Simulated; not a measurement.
# Rb2O6Pt, a composed functional: a self-consistent calculation at fixed positions

Program: an electronic-structure code (development build), plane waves with its own PAW datasets. The cell is a known structure type with other elements put in, then strained and with its atoms displaced. It was generated, and needn't be a real material.

## Input

Lengths are in Å, energies in eV and positions fractional. Keys for the starting density, mixing and convergence are left out.

```yaml
crystal:
  lattice:
    - [-0.253144, 4.203535, 4.03423]
    - [4.079713, -0.227554, 4.008641]
    - [4.180391, 4.278624, -0.328232]
  atoms:
    - { symbol: Rb, position: [0.248097, 0.342864, 0.235479] }
    - { symbol: Rb, position: [0.755293, 0.769086, 0.729018] }
    - { symbol: O, position: [0.232091, 0.269161, 0.761598] }
    - { symbol: O, position: [0.744339, 0.776988, 0.255989] }
    - { symbol: O, position: [0.812746, 0.27766, 0.196289] }
    - { symbol: O, position: [0.217126, 0.717432, 0.801429] }
    - { symbol: O, position: [0.271682, 0.713924, 0.23163] }
    - { symbol: O, position: [0.787155, 0.244911, 0.782279] }
    - { symbol: Pt, position: [0.995837, 0.028211, 0.959557] }
kpoints:
  mp_grid: { grid: [4, 4, 4], shift: [0.5, 0.5, 0.0] }
magnetization:
  spin_polarized: false
scf:
  occupations: { method: fermi_dirac, width: 0.0205 }
  lower_state_search: "off"
hamiltonian:
  pseudopotentials: { kind: paw }
  xc: { exchange: rpbe, correlation: pbe }
total_charge: -2
basis:
  ecutwfc: 420
```

## Result

- Free energy: -22475.4050 eV per cell, -2497.2672 eV per atom (its zero depends on the PAW datasets)
- Energy extrapolated to zero smearing: -22475.3980 eV per cell
- Valence electrons: 74
- k-points at the start of the run: 32
- Spin: not polarised

Electrons near each atom are the smooth valence density's integral over a sphere (radii in Å: Rb 1.40, O 0.95, Pt 1.40). The spheres may overlap, only waves up to 11 Å⁻¹ are summed, and the values aren't ionic charges.

| Atom | Electrons |
|---|---|
| Rb 1 | 7.69 |
| Rb 2 | 7.56 |
| O 3 | 5.53 |
| O 4 | 5.46 |
| O 5 | 5.50 |
| O 6 | 5.52 |
| O 7 | 5.49 |
| O 8 | 5.82 |
| Pt 9 | 17.75 |

Long-wave Fourier components of the smooth valence density, as its integral over the cell times exp(-iG·r), in electrons:

| h k l | d, Å | Re | Im |
|---|---|---|---|
| 0 0 1 | 5.118 | 19.4 | 3.39 |
| 1 0 0 | 4.997 | 18.9 | -0.09 |
| 0 1 0 | 4.947 | 8.46 | -1.66 |
| 1 1 1 | 4.610 | 18.5 | 0.39 |
| 1 0 1 | 4.344 | 12.3 | 4.16 |
| 0 1 1 | 4.243 | 12.3 | 2.29 |
| 1 1 0 | 4.166 | 11.6 | 1.46 |
| 0 1 -1 | 3.123 | 7.45 | -9.10 |
| 1 0 -1 | 3.109 | 11.9 | -5.23 |
| 1 -1 0 | 3.098 | 9.76 | 10.8 |
| 1 1 2 | 2.976 | 9.79 | 2.69 |
| 2 1 1 | 2.903 | 8.79 | 0.79 |
| 1 2 1 | 2.853 | 7.43 | -1.67 |
| 1 -1 1 | 2.667 | 7.42 | 5.37 |

This state isn't known to be the ground state.
